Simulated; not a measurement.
# Co8B2Ce2, PBE: a self-consistent calculation at fixed positions

Program: an electronic-structure code (development build), plane waves with its own PAW datasets. The cell is a slab in vacuum. It was generated, and needn't be a real material.

## Input

Lengths are in Å, energies in eV and positions fractional. Keys for the starting density, mixing and convergence are left out.

```yaml
crystal:
  lattice:
    - [5.137836, 0.0, 0.0]
    - [-0.076436, 6.876079, 0.0]
    - [0.0, 0.0, 15.226807]
  atoms:
    - { symbol: Co, position: [0.459279, 0.028134, 0.147746] }
    - { symbol: Co, position: [0.937504, 0.992926, 0.234836] }
    - { symbol: B, position: [0.442334, 0.490291, 0.14909] }
    - { symbol: B, position: [0.917722, 0.459473, 0.25198] }
    - { symbol: Co, position: [0.659958, 0.262486, 0.19226] }
    - { symbol: Co, position: [0.164135, 0.269582, 0.190291] }
    - { symbol: Co, position: [0.426875, 0.281501, 0.045087] }
    - { symbol: Co, position: [0.399511, 0.708568, 0.055604] }
    - { symbol: Co, position: [0.183058, 0.71569, 0.198072] }
    - { symbol: Co, position: [0.671634, 0.695314, 0.194896] }
    - { symbol: Ce, position: [0.918625, 0.000581, 0.046596] }
    - { symbol: Ce, position: [0.863161, 0.478104, 0.043394] }
kpoints:
  mp_grid: { grid: [4, 3, 1], shift: [0.5, 0.0, 0.0] }
magnetization:
  spin_polarized: false
scf:
  occupations: { method: fermi_dirac }
  lower_state_search: "off"
hamiltonian:
  pseudopotentials: { kind: paw }
  xc: pbe
basis:
  ecutwfc: 420
```

## Result

- Free energy: -54463.6475 eV per cell, -4538.6373 eV per atom (its zero depends on the PAW datasets)
- Energy extrapolated to zero smearing: -54463.1545 eV per cell
- Valence electrons: 166
- k-points at the start of the run: 6
- Spin: not polarised

Electrons near each atom are the smooth valence density's integral over a sphere (radii in Å: Co 1.39, B 1.15, Ce 1.40). The spheres may overlap, only waves up to 11 Å⁻¹ are summed, and the values aren't ionic charges.

| Atom | Electrons |
|---|---|
| Co 1 | 17.01 |
| Co 2 | 16.45 |
| B 3 | 3.01 |
| B 4 | 2.46 |
| Co 5 | 17.27 |
| Co 6 | 16.89 |
| Co 7 | 16.68 |
| Co 8 | 16.56 |
| Co 9 | 16.59 |
| Co 10 | 16.80 |
| Ce 11 | 9.37 |
| Ce 12 | 9.44 |

Long-wave Fourier components of the smooth valence density, as its integral over the cell times exp(-iG·r), in electrons:

| h k l | d, Å | Re | Im |
|---|---|---|---|
| 0 0 1 | 15.227 | 90.4 | -115 |
| 0 0 2 | 7.613 | -29.9 | -92.8 |
| 0 1 0 | 6.876 | 7.30 | -5.67 |
| 0 1 1 | 6.267 | -3.92 | -15.2 |
| 0 1 -1 | 6.267 | 0.97 | 5.58 |
| 1 0 0 | 5.138 | -15.7 | -3.87 |
| 0 1 2 | 5.103 | -17.0 | -6.13 |
| 0 1 -2 | 5.103 | -9.19 | 1.98 |
| 0 0 3 | 5.076 | -44.9 | 2.96 |
| 1 0 1 | 4.868 | -21.4 | -4.29 |
| 1 0 -1 | 4.868 | -22.3 | -10.7 |
| 1 0 2 | 4.259 | -27.6 | 12.9 |
| 1 0 -2 | 4.259 | -13.0 | -30.9 |
| 1 -1 0 | 4.138 | 4.84 | -0.80 |

This state isn't known to be the ground state.
